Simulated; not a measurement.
# InPd2Er, a composed functional: a self-consistent calculation at fixed positions

Program: an electronic-structure code (development build), plane waves with its own PAW datasets. The cell matches entry 1524286 of the Crystallography Open Database, at 1.025 times its volume per atom.

## Input

Lengths are in Å, energies in eV and positions fractional. Keys for the starting density, mixing and convergence are left out.

```yaml
crystal:
  lattice:
    - [0.0, 3.36756294, 3.36756294]
    - [3.36756294, 0.0, 3.36756294]
    - [3.36756294, 3.36756294, 0.0]
  atoms:
    - { symbol: In, position: [0.0, 0.0, 0.0] }
    - { symbol: Pd, position: [0.25, 0.25, 0.25] }
    - { symbol: Pd, position: [0.75, 0.75, 0.75] }
    - { symbol: Er, position: [0.5, 0.5, 0.5] }
kpoints:
  mp_grid: { grid: [5, 5, 5], shift: [0.0, 0.0, 0.0] }
magnetization:
  spin_polarized: false
scf:
  occupations: { method: gaussian, width: 0.1572 }
  lower_state_search: "off"
hamiltonian:
  pseudopotentials: { kind: paw }
  xc:
    exchange: { pbe: { weight: 1.0, kappa: 1.287, mu: 0.1046 } }
    correlation: pbe
basis:
  ecutwfc: 420
```

## Result

- Free energy: -31207.1181 eV per cell, -7801.7795 eV per atom (its zero depends on the PAW datasets)
- Energy extrapolated to zero smearing: -31206.9500 eV per cell
- Valence electrons: 71
- k-points at the start of the run: 10
- Spin: not polarised

Electrons near each atom are the smooth valence density's integral over a sphere (radii in Å: In 1.40, Pd 1.40, Er 1.40). The spheres may overlap, only waves up to 11 Å⁻¹ are summed, and the values aren't ionic charges.

| Atom | Electrons |
|---|---|
| In 1 | 11.51 |
| Pd 2 | 17.28 |
| Pd 3 | 17.28 |
| Er 4 | 20.10 |

Long-wave Fourier components of the smooth valence density, as its integral over the cell times exp(-iG·r), in electrons:

| h k l | d, Å | Re | Im |
|---|---|---|---|
| 0 0 1 | 3.889 | -7.61 | 0.00 |
| 0 1 0 | 3.889 | -7.61 | 0.00 |
| 1 0 0 | 3.889 | -7.61 | 0.00 |
| 1 1 1 | 3.889 | -7.61 | 0.00 |
| 0 1 1 | 3.368 | -1.47 | 0.00 |
| 1 0 1 | 3.368 | -1.47 | 0.00 |
| 1 1 0 | 3.368 | -1.47 | 0.00 |
| 0 1 -1 | 2.381 | 36.7 | 0.00 |
| 1 0 -1 | 2.381 | 36.7 | 0.00 |
| 1 1 2 | 2.381 | 36.7 | 0.00 |
| 1 2 1 | 2.381 | 36.7 | 0.00 |
| 1 -1 0 | 2.381 | 36.7 | 0.00 |
| 2 1 1 | 2.381 | 36.7 | 0.00 |
| 0 1 2 | 2.031 | -5.59 | 0.00 |

This state isn't known to be the ground state.
